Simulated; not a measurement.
# GaBaGeH, r2SCAN: a self-consistent calculation at fixed positions

Program: an electronic-structure code (development build), plane waves with its own PAW datasets. The cell is strained, with displaced atoms. It was generated, and needn't be a real material.

## Input

Lengths are in Å, energies in eV and positions fractional. Keys for the starting density, mixing and convergence are left out.

```yaml
crystal:
  lattice:
    - [2.212364, 3.831638, -0.014179]
    - [-2.215301, 3.833333, -0.024656]
    - [0.012615, -0.026996, 5.338012]
  atoms:
    - { symbol: Ga, position: [0.67878, 0.675776, 0.525896] }
    - { symbol: Ba, position: [0.037241, 0.983676, 0.993342] }
    - { symbol: Ge, position: [0.334853, 0.307261, 0.434746] }
    - { symbol: H, position: [0.65901, 0.687175, 0.872372] }
kpoints:
  mp_grid: { grid: [5, 5, 4], shift: [0.5, 0.5, 0.0] }
magnetization:
  spin_polarized: false
scf:
  occupations: { method: methfessel_paxton, width: 0.0169 }
  lower_state_search: "off"
hamiltonian:
  pseudopotentials: { kind: paw }
  xc: r2scan
basis:
  ecutwfc: 500
```

## Result

- Free energy: -14075.8294 eV per cell, -3518.9573 eV per atom (its zero depends on the PAW datasets)
- Energy extrapolated to zero smearing: -14075.8294 eV per cell
- Valence electrons: 38
- k-points at the start of the run: 51
- Spin: not polarised

Electrons near each atom are the smooth valence density's integral over a sphere (radii in Å: Ga 1.40, Ba 1.40, Ge 1.40, H 0.66). The spheres may overlap, only waves up to 11 Å⁻¹ are summed, and the values aren't ionic charges.

| Atom | Electrons |
|---|---|
| Ga 1 | 12.03 |
| Ba 2 | 7.35 |
| Ge 3 | 12.95 |
| H 4 | 0.67 |

Long-wave Fourier components of the smooth valence density, as its integral over the cell times exp(-iG·r), in electrons:

| h k l | d, Å | Re | Im |
|---|---|---|---|
| 0 0 1 | 5.338 | -15.1 | -2.12 |
| 0 1 0 | 3.835 | -3.95 | 0.04 |
| 1 0 0 | 3.833 | -5.75 | -0.76 |
| 1 1 0 | 3.832 | -8.77 | -0.81 |
| 0 1 -1 | 3.128 | 16.4 | 0.54 |
| 1 1 -1 | 3.128 | 9.84 | -2.18 |
| 1 0 -1 | 3.115 | 17.0 | -2.03 |
| 1 0 1 | 3.112 | 6.60 | 0.43 |
| 0 1 1 | 3.101 | 5.10 | 1.88 |
| 1 1 1 | 3.098 | 19.2 | 0.68 |
| 0 0 2 | 2.669 | 16.7 | 4.74 |
| 1 -1 0 | 2.214 | 17.1 | -1.89 |
| 1 2 0 | 2.214 | 16.9 | 0.89 |
| 2 1 0 | 2.212 | 17.1 | -0.97 |

This state isn't known to be the ground state.
